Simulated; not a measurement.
# Rh6As4Yb, PBE: a self-consistent calculation at fixed positions

Program: an electronic-structure code (development build), plane waves with its own PAW datasets. The cell is strained, with displaced atoms. It was generated, and needn't be a real material.

## Input

Lengths are in Å, energies in eV and positions fractional. Keys for the starting density, mixing and convergence are left out.

```yaml
crystal:
  lattice:
    - [7.298547, 0.008219, -0.007047]
    - [-3.642156, 6.326625, -0.003785]
    - [-0.003671, -0.004396, 3.820078]
  atoms:
    - { symbol: Rh, position: [0.197594, 0.835016, 0.497744] }
    - { symbol: Rh, position: [0.594408, 0.787494, 0.49319] }
    - { symbol: Rh, position: [0.19584, 0.40215, 0.52104] }
    - { symbol: As, position: [0.791315, 0.16434, 0.492743] }
    - { symbol: As, position: [0.343346, 0.165762, 0.455802] }
    - { symbol: As, position: [0.81314, 0.58942, 0.505062] }
    - { symbol: As, position: [0.324431, 0.669376, 0.993597] }
    - { symbol: Yb, position: [0.984405, 0.990139, 0.963686] }
    - { symbol: Rh, position: [0.531122, 0.473516, 0.012926] }
    - { symbol: Rh, position: [0.90632, 0.437559, 0.00405] }
    - { symbol: Rh, position: [0.553549, 0.074522, 0.045887] }
kpoints:
  mp_grid: { grid: [3, 3, 5], shift: [0.0, 0.0, 0.5] }
magnetization:
  spin_polarized: false
scf:
  occupations: { method: fermi_dirac }
  lower_state_search: "off"
hamiltonian:
  pseudopotentials: { kind: paw }
  xc: pbe
basis:
  ecutwfc: 420
```

## Result

- Free energy: -71642.4711 eV per cell, -6512.9519 eV per atom (its zero depends on the PAW datasets)
- Energy extrapolated to zero smearing: -71642.3275 eV per cell
- Valence electrons: 186
- k-points at the start of the run: 23
- Spin: not polarised

Electrons near each atom are the smooth valence density's integral over a sphere (radii in Å: Rh 1.40, As 1.40, Yb 1.40). The spheres may overlap, only waves up to 11 Å⁻¹ are summed, and the values aren't ionic charges.

| Atom | Electrons |
|---|---|
| Rh 1 | 16.65 |
| Rh 2 | 16.42 |
| Rh 3 | 16.37 |
| As 4 | 14.59 |
| As 5 | 14.71 |
| As 6 | 14.36 |
| As 7 | 14.42 |
| Yb 8 | 22.09 |
| Rh 9 | 16.27 |
| Rh 10 | 16.44 |
| Rh 11 | 16.50 |

Long-wave Fourier components of the smooth valence density, as its integral over the cell times exp(-iG·r), in electrons:

| h k l | d, Å | Re | Im |
|---|---|---|---|
| 0 1 0 | 6.331 | 0.78 | 0.99 |
| 1 0 0 | 6.329 | -2.58 | 0.53 |
| 1 -1 0 | 6.317 | -3.38 | 3.12 |
| 0 0 1 | 3.820 | -4.90 | -2.65 |
| 1 1 0 | 3.657 | 9.42 | -4.85 |
| 1 -2 0 | 3.650 | 3.90 | -4.88 |
| 2 -1 0 | 3.649 | 2.81 | -9.30 |
| 1 0 -1 | 3.275 | -0.04 | -1.81 |
| 0 1 -1 | 3.274 | 2.60 | -1.75 |
| 1 -1 -1 | 3.270 | 5.20 | -5.16 |
| 1 -1 1 | 3.268 | -3.52 | 6.47 |
| 0 1 1 | 3.267 | -5.30 | -4.69 |
| 1 0 1 | 3.267 | 1.41 | 18.1 |
| 0 2 0 | 3.165 | 19.3 | -6.04 |

This state isn't known to be the ground state.
